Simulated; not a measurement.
# Sb4Se4I4, r2SCAN: a self-consistent calculation at fixed positions

Program: an electronic-structure code (development build), plane waves with its own PAW datasets. The cell is strained, with displaced atoms. It was generated, and needn't be a real material.

## Input

Lengths are in Å, energies in eV and positions fractional. Keys for the starting density, mixing and convergence are left out.

```yaml
crystal:
  lattice:
    - [8.691245, 0.01876, 0.076994]
    - [0.008901, 4.092281, 0.014742]
    - [0.092166, 0.037194, 10.446263]
  atoms:
    - { symbol: Sb, position: [0.137079, 0.264286, 0.148984] }
    - { symbol: Sb, position: [0.394836, 0.778595, 0.620174] }
    - { symbol: Sb, position: [0.624761, 0.214965, 0.385215] }
    - { symbol: Sb, position: [0.880422, 0.809472, 0.884288] }
    - { symbol: Se, position: [0.841459, 0.220822, 0.048533] }
    - { symbol: Se, position: [0.648914, 0.73996, 0.550749] }
    - { symbol: Se, position: [0.355741, 0.266218, 0.443043] }
    - { symbol: Se, position: [0.153855, 0.770436, 0.953134] }
    - { symbol: I, position: [0.513925, 0.257573, 0.804372] }
    - { symbol: I, position: [0.007525, 0.810854, 0.317208] }
    - { symbol: I, position: [0.020772, 0.228696, 0.673435] }
    - { symbol: I, position: [0.465133, 0.818048, 0.151171] }
kpoints:
  mp_grid: { grid: [2, 5, 2], shift: [0.5, 0.5, 0.5] }
magnetization:
  spin_polarized: false
scf:
  occupations: { method: fermi_dirac }
  lower_state_search: "off"
hamiltonian:
  pseudopotentials: { kind: paw }
  xc: r2scan
basis:
  ecutwfc: 500
```

## Result

- Free energy: -78023.2788 eV per cell, -6501.9399 eV per atom (its zero depends on the PAW datasets)
- Energy extrapolated to zero smearing: -78023.2783 eV per cell
- Valence electrons: 192
- k-points at the start of the run: 10
- Spin: not polarised

Electrons near each atom are the smooth valence density's integral over a sphere (radii in Å: Sb 1.40, Se 1.40, I 1.40). The spheres may overlap, only waves up to 11 Å⁻¹ are summed, and the values aren't ionic charges.

| Atom | Electrons |
|---|---|
| Sb 1 | 12.86 |
| Sb 2 | 13.10 |
| Sb 3 | 13.03 |
| Sb 4 | 13.07 |
| Se 5 | 15.10 |
| Se 6 | 15.27 |
| Se 7 | 15.16 |
| Se 8 | 15.04 |
| I 9 | 15.08 |
| I 10 | 15.12 |
| I 11 | 15.09 |
| I 12 | 15.05 |

Long-wave Fourier components of the smooth valence density, as the integral over the cell of the density times exp(-iG·r), in electrons:

| h k l | d, Å | Re | Im |
|---|---|---|---|
| 0 0 1 | 10.445 | -0.78 | -0.64 |
| 1 0 0 | 8.690 | -2.71 | -4.17 |
| 1 0 1 | 6.739 | 26.5 | -4.25 |
| 1 0 -1 | 6.623 | 37.7 | 2.77 |
| 0 0 2 | 5.222 | 11.8 | -4.58 |
| 1 0 2 | 4.512 | -14.4 | 10.7 |
| 1 0 -2 | 4.442 | 4.44 | 1.68 |
| 2 0 0 | 4.345 | 34.7 | -1.56 |
| 0 1 0 | 4.092 | 20.1 | -2.38 |
| 2 0 1 | 4.037 | -11.9 | 11.5 |
| 2 0 -1 | 3.987 | 1.38 | 0.69 |
| 0 1 1 | 3.819 | 2.13 | 0.20 |
| 0 1 -1 | 3.801 | 7.72 | 8.76 |
| 1 1 0 | 3.708 | 6.30 | 3.78 |

This state isn't known to be the ground state.
